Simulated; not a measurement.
# Sn4I5, a composed functional: a self-consistent calculation at fixed positions

Program: an electronic-structure code (development build), plane waves with its own PAW datasets. The cell is a known structure type with other elements put in, at an estimated volume. It was generated, and needn't be a real material.

## Input

Lengths are in Å, energies in eV and positions fractional. Keys for the starting density, mixing and convergence are left out.

```yaml
crystal:
  lattice:
    - [0.0, 3.972165, 0.0]
    - [9.161702, -1.986083, 0.0]
    - [1.896776, 0.0, -8.170264]
  atoms:
    - { symbol: Sn, position: [0.6388, 0.2776, 0.9288] }
    - { symbol: Sn, position: [0.3612, 0.7224, 0.0712] }
    - { symbol: Sn, position: [0.0001, 0.0002, 0.1979] }
    - { symbol: Sn, position: [0.9999, 0.9998, 0.8021] }
    - { symbol: I, position: [0.5, 0.0, 0.5] }
    - { symbol: I, position: [0.1722, 0.3444, 0.1755] }
    - { symbol: I, position: [0.8278, 0.6556, 0.8245] }
    - { symbol: I, position: [0.1678, 0.3356, 0.6553] }
    - { symbol: I, position: [0.8322, 0.6644, 0.3447] }
kpoints:
  mp_grid: { grid: [5, 2, 3], shift: [0.0, 0.5, 0.5] }
magnetization:
  spin_polarized: false
scf:
  occupations: { method: fermi_dirac }
  lower_state_search: "off"
hamiltonian:
  pseudopotentials: { kind: paw }
  xc: { exchange: rpbe, correlation: lyp }
basis:
  ecutwfc: 420
```

## Result

- Free energy: -61705.7439 eV per cell, -6856.1938 eV per atom (its zero depends on the PAW datasets)
- Energy extrapolated to zero smearing: -61705.6580 eV per cell
- Valence electrons: 141
- k-points at the start of the run: 15
- Spin: not polarised

Electrons near each atom are the smooth valence density's integral over a sphere (radii in Å: Sn 1.40, I 1.40). The spheres may overlap, only waves up to 11 Å⁻¹ are summed, and the values aren't ionic charges.

| Atom | Electrons |
|---|---|
| Sn 1 | 12.14 |
| Sn 2 | 12.14 |
| Sn 3 | 12.10 |
| Sn 4 | 12.10 |
| I 5 | 15.10 |
| I 6 | 15.15 |
| I 7 | 15.15 |
| I 8 | 15.15 |
| I 9 | 15.15 |

Long-wave Fourier components of the smooth valence density, as its integral over the cell times exp(-iG·r), in electrons:

| h k l | d, Å | Re | Im |
|---|---|---|---|
| 0 1 0 | 8.924 | 3.31 | 0.00 |
| 0 0 1 | 8.170 | 12.0 | 0.00 |
| 0 1 1 | 6.846 | -0.48 | 0.00 |
| 0 1 -1 | 5.444 | -18.3 | 0.00 |
| 0 2 0 | 4.462 | -7.86 | 0.00 |
| 0 2 1 | 4.352 | -21.8 | 0.00 |
| 0 0 2 | 4.085 | -14.9 | 0.00 |
| 0 1 2 | 4.080 | -13.7 | 0.00 |
| 1 0 0 | 3.877 | 18.2 | 0.00 |
| 1 -1 0 | 3.877 | 18.2 | 0.00 |
| 0 2 -1 | 3.590 | -18.5 | 0.00 |
| 1 0 1 | 3.571 | -2.37 | 0.00 |
| 1 -1 -1 | 3.571 | -2.37 | 0.00 |
| 1 -1 1 | 3.438 | 12.6 | 0.00 |

This state isn't known to be the ground state.
